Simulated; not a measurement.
# Ho2Cu2As4, r2SCAN +U: a self-consistent calculation at fixed positions

Program: an electronic-structure code (development build), plane waves with its own PAW datasets. The cell is strained, with displaced atoms. It was generated, and needn't be a real material.

## Input

Lengths are in Å, energies in eV and positions fractional. Keys for the starting density, mixing and convergence are left out.

```yaml
crystal:
  lattice:
    - [3.955524, 0.076359, 0.02528]
    - [0.076359, 3.8413, 0.066738]
    - [0.064075, 0.169158, 10.36262]
  atoms:
    - { symbol: Ho, position: [0.233221, 0.214248, 0.235745] }
    - { symbol: Ho, position: [0.758968, 0.713658, 0.769392] }
    - { symbol: Cu, position: [0.766596, 0.254893, 0.503593] }
    - { symbol: Cu, position: [0.258031, 0.721721, 0.510981] }
    - { symbol: As, position: [0.777567, 0.25557, 0.989748] }
    - { symbol: As, position: [0.244851, 0.723372, 0.996277] }
    - { symbol: As, position: [0.75296, 0.759635, 0.332143] }
    - { symbol: As, position: [0.235539, 0.241305, 0.66695] }
kpoints:
  mp_grid: { grid: [5, 5, 2], shift: [0.5, 0.0, 0.0] }
magnetization:
  spin_polarized: false
scf:
  occupations: { method: fermi_dirac }
hamiltonian:
  pseudopotentials: { kind: paw }
  xc: r2scan
  hubbard:
    projectors: all-electron-ortho-atomic
    sites:
      - { species: Cu, l: d, u: 2.54, j: 0.56 }
      - { species: Ho, l: f, u: 4.94, j: 0.46 }
basis:
  ecutwfc: 500
```

## Result

- Free energy: -55379.6911 eV per cell, -6922.4614 eV per atom (its zero depends on the PAW datasets)
- Energy extrapolated to zero smearing: -55379.6063 eV per cell
- Valence electrons: 140
- k-points at the start of the run: 26
- Spin: not polarised

Electrons near each atom are the smooth valence density's integral over a sphere (radii in Å: Ho 1.40, Cu 1.40, As 1.40). The spheres may overlap, only waves up to 11 Å⁻¹ are summed, and the values aren't ionic charges.

| Atom | Electrons |
|---|---|
| Ho 1 | 18.81 |
| Ho 2 | 18.84 |
| Cu 3 | 18.53 |
| Cu 4 | 18.55 |
| As 5 | 14.08 |
| As 6 | 14.06 |
| As 7 | 14.27 |
| As 8 | 14.33 |

Eigenvalues of the Hubbard occupation matrices (for one spin):

- Ho 1 4f: 0.01 0.16 1.00 1.00 1.00 1.00 1.00
- Ho 2 4f: 0.01 0.15 1.00 1.00 1.00 1.00 1.00
- Cu 3 3d: 0.97 0.97 0.98 0.99 0.99
- Cu 4 3d: 0.96 0.97 0.98 0.99 0.99

Long-wave Fourier components of the smooth valence density, as the integral over the cell of the density times exp(-iG·r), in electrons:

| h k l | d, Å | Re | Im |
|---|---|---|---|
| 0 0 1 | 10.358 | -18.3 | 2.85 |
| 0 0 2 | 5.179 | 12.4 | 0.15 |
| 1 0 0 | 3.953 | 7.13 | -0.09 |
| 0 1 0 | 3.837 | -4.38 | -0.39 |
| 1 0 1 | 3.708 | -9.05 | 0.47 |
| 1 0 -1 | 3.679 | 11.2 | 0.30 |
| 0 1 1 | 3.638 | -9.63 | -6.45 |
| 0 1 -1 | 3.560 | 9.98 | 7.72 |
| 0 0 3 | 3.453 | 3.78 | 7.72 |
| 1 0 2 | 3.160 | -25.9 | -0.59 |
| 0 1 2 | 3.134 | -27.1 | -1.32 |
| 1 0 -2 | 3.125 | 25.9 | 0.30 |
| 0 1 -2 | 3.035 | 15.2 | 0.65 |
| 1 1 0 | 2.809 | 3.05 | -7.21 |

This state isn't known to be the ground state. Spin polarisation was switched off, and a magnetic state may lie much lower.
